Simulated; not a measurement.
# Fe2O2Cl2, Hartree-Fock: a self-consistent calculation at fixed positions

Program: an electronic-structure code (development build), plane waves with its own PAW datasets. The cell matches entry 9009191 of the Crystallography Open Database, at 0.966 times its volume per atom.

## Input

Lengths are in Å, energies in eV and positions fractional. Keys for the starting density, mixing and convergence are left out.

```yaml
crystal:
  lattice:
    - [3.70654772, 0.0, 0.0]
    - [0.0, 3.26176199, 0.0]
    - [0.0, 0.0, 7.56135735]
  atoms:
    - { symbol: Fe, position: [0.0, 0.5, 0.097], spin: 4.0 }
    - { symbol: Fe, position: [0.5, 0.0, 0.903], spin: 4.0 }
    - { symbol: O, position: [0.0, 0.0, 0.917] }
    - { symbol: O, position: [0.5, 0.5, 0.083] }
    - { symbol: Cl, position: [0.0, 0.0, 0.305] }
    - { symbol: Cl, position: [0.5, 0.5, 0.695] }
kpoints:
  mp_grid: { grid: [5, 6, 3], shift: [0, 0, 0] }
magnetization:
  spin_polarized: true
scf:
  occupations: { method: cold, width: 0.0304 }
hamiltonian:
  pseudopotentials: { kind: paw }
  xc: hf
basis:
  ecutwfc: 420
```

## Result

- Free energy: -12151.4399 eV per cell, -2025.2400 eV per atom (its zero depends on the PAW datasets)
- Energy extrapolated to zero smearing: -12151.4399 eV per cell
- Valence electrons: 58
- k-points at the start of the run: 24
- Spin: collinear
- Total spin moment of the cell: about 10.0 μB

Electrons near each atom are the smooth valence density's integral over a sphere (radii in Å: Fe 1.40, O 0.95, Cl 1.28). The spheres may overlap, only waves up to 11 Å⁻¹ are summed, and the values aren't ionic charges. The spin moments are the program's own, from other spheres that don't overlap.

| Atom | Electrons | Spin moment, μB |
|---|---|---|
| Fe 1 | 15.92 | 4.28 |
| Fe 2 | 15.92 | 4.28 |
| O 3 | 6.02 | 0.26 |
| O 4 | 6.02 | 0.26 |
| Cl 5 | 6.45 | 0.11 |
| Cl 6 | 6.45 | 0.11 |

Long-wave Fourier components of the smooth valence density, as its integral over the cell times exp(-iG·r), in electrons:

| h k l | d, Å | Re | Im |
|---|---|---|---|
| 0 0 1 | 7.561 | 29.9 | 0.00 |
| 0 0 2 | 3.781 | 6.42 | 0.00 |
| 1 0 1 | 3.328 | 0.00 | -16.0 |
| 1 0 -1 | 3.328 | 0.00 | 16.0 |
| 0 1 1 | 2.995 | 0.00 | 10.4 |
| 0 1 -1 | 2.995 | 0.00 | -10.4 |
| 1 0 2 | 2.647 | 0.00 | -8.44 |
| 1 0 -2 | 2.647 | 0.00 | 8.44 |
| 0 0 3 | 2.521 | -0.58 | 0.00 |
| 0 1 2 | 2.470 | 0.00 | 28.4 |
| 0 1 -2 | 2.470 | 0.00 | -28.4 |
| 1 1 0 | 2.449 | -6.51 | 0.00 |
| 1 -1 0 | 2.449 | -6.51 | 0.00 |
| 1 1 1 | 2.329 | -10.2 | 0.00 |

This state isn't known to be the ground state. A hybrid can settle in a wrong state on a partly filled d or f shell, so these values are doubtful.
